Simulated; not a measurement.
# STi, a composed functional: a self-consistent calculation at fixed positions

Program: an electronic-structure code (development build), plane waves with its own PAW datasets. The cell is a known structure type with other elements put in, then strained and with its atoms displaced. It was generated, and needn't be a real material.

## Input

Lengths are in Å, energies in eV and positions fractional. Keys for the starting density, mixing and convergence are left out.

```yaml
crystal:
  lattice:
    - [3.20319, -0.008458, -0.001855]
    - [-0.008458, 3.216039, -0.006016]
    - [-0.002185, -0.007087, 3.753504]
  atoms:
    - { symbol: S, position: [0.00854, 0.990168, 0.987472] }
    - { symbol: Ti, position: [0.516005, 0.522662, 0.482173] }
kpoints:
  mp_grid: { grid: [6, 6, 5], shift: [0.0, 0.0, 0.0] }
magnetization:
  spin_polarized: false
scf:
  occupations: { method: gaussian, width: 0.2282 }
  lower_state_search: "off"
hamiltonian:
  pseudopotentials: { kind: paw }
  xc: { exchange: { pbe: 0.77, rpw86: 0.23 }, correlation: pbesol }
basis:
  ecutwfc: 420
```

## Result

- Free energy: -3417.3396 eV per cell, -1708.6698 eV per atom (its zero depends on the PAW datasets)
- Energy extrapolated to zero smearing: -3417.3175 eV per cell
- Valence electrons: 18
- k-points at the start of the run: 92
- Spin: not polarised

Electrons near each atom are the smooth valence density's integral over a sphere (radii in Å: S 1.32, Ti 1.40). The spheres may overlap, only waves up to 11 Å⁻¹ are summed, and the values aren't ionic charges.

| Atom | Electrons |
|---|---|
| S 1 | 5.24 |
| Ti 2 | 10.49 |

Long-wave Fourier components of the smooth valence density, as its integral over the cell times exp(-iG·r), in electrons:

| h k l | d, Å | Re | Im |
|---|---|---|---|
| 0 0 1 | 3.753 | -4.82 | -0.67 |
| 0 1 0 | 3.216 | -4.59 | 1.29 |
| 1 0 0 | 3.203 | -4.63 | 0.61 |
| 0 1 -1 | 2.447 | 7.55 | -1.57 |
| 1 0 -1 | 2.438 | 7.56 | -1.50 |
| 0 1 1 | 2.438 | 7.69 | 0.04 |
| 1 0 1 | 2.435 | 7.70 | 0.11 |
| 1 -1 0 | 2.276 | 6.89 | 0.08 |
| 1 1 0 | 2.264 | 6.68 | -1.33 |
| 1 -1 1 | 1.947 | -3.93 | -0.73 |
| 1 -1 -1 | 1.944 | -3.98 | 0.20 |
| 1 1 -1 | 1.941 | -3.69 | 1.55 |
| 1 1 1 | 1.935 | -3.93 | 0.65 |
| 0 0 2 | 1.877 | 5.05 | 1.11 |

This state isn't known to be the ground state.
